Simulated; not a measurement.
# RhCr3N, HSE06: a self-consistent calculation at fixed positions

Program: an electronic-structure code (development build), plane waves with its own PAW datasets. The cell is a known structure type with other elements put in, at an estimated volume. It was generated, and needn't be a real material.

## Input

Lengths are in Å, energies in eV and positions fractional. Keys for the starting density, mixing and convergence are left out.

```yaml
crystal:
  lattice:
    - [3.910506, 0.0, 0.0]
    - [0.0, 3.910506, 0.0]
    - [0.0, 0.0, 3.910506]
  atoms:
    - { symbol: Rh, position: [0.0, 0.0, 0.0], spin: 1.0 }
    - { symbol: Cr, position: [0.0, 0.5, 0.5], spin: -3.0 }
    - { symbol: Cr, position: [0.5, 0.0, 0.5], spin: 3.0 }
    - { symbol: Cr, position: [0.5, 0.5, 0.0], spin: -3.0 }
    - { symbol: "N", position: [0.5, 0.5, 0.5] }
kpoints:
  mp_grid: { grid: [5, 5, 5], shift: [0, 0, 0] }
magnetization:
  spin_polarized: true
scf:
  occupations: { method: fermi_dirac, width: 0.0195 }
hamiltonian:
  pseudopotentials: { kind: paw }
  xc: hse06
basis:
  ecutwfc: 420
```

## Result

- Free energy: -16919.9992 eV per cell, -3383.9998 eV per atom (its zero depends on the PAW datasets)
- Energy extrapolated to zero smearing: -16919.9985 eV per cell
- Valence electrons: 64
- k-points at the start of the run: 18
- Spin: collinear
- Total spin moment of the cell: about -3.6 μB

Electrons near each atom are the smooth valence density's integral over a sphere (radii in Å: Rh 1.40, Cr 1.40, N 1.02). The spheres may overlap, only waves up to 11 Å⁻¹ are summed, and the values aren't ionic charges. The spin moments are the program's own, from other spheres that don't overlap.

| Atom | Electrons | Spin moment, μB |
|---|---|---|
| Rh 1 | 16.40 | 0.01 |
| Cr 2 | 13.83 | -2.65 |
| Cr 3 | 13.84 | 2.54 |
| Cr 4 | 13.83 | -2.65 |
| N 5 | 5.34 | 0.02 |

Long-wave Fourier components of the smooth valence density, as the integral over the cell of the density times exp(-iG·r), in electrons:

| h k l | d, Å | Re | Im |
|---|---|---|---|
| 0 0 1 | 3.910 | -1.98 | 0.00 |
| 0 1 0 | 3.910 | -1.93 | 0.00 |
| 1 0 0 | 3.910 | -1.98 | 0.00 |
| 0 1 1 | 2.765 | 4.33 | 0.00 |
| 0 1 -1 | 2.765 | 4.33 | 0.00 |
| 1 0 1 | 2.765 | 4.29 | 0.00 |
| 1 0 -1 | 2.765 | 4.29 | 0.00 |
| 1 1 0 | 2.765 | 4.33 | 0.00 |
| 1 -1 0 | 2.765 | 4.33 | 0.00 |
| 1 1 1 | 2.258 | 27.8 | 0.00 |
| 1 1 -1 | 2.258 | 27.8 | 0.00 |
| 1 -1 1 | 2.258 | 27.8 | 0.00 |
| 1 -1 -1 | 2.258 | 27.8 | 0.00 |
| 0 0 2 | 1.955 | 27.9 | 0.00 |

This state isn't known to be the ground state. A hybrid can settle in a wrong state on a partly filled d or f shell, so these values are doubtful.
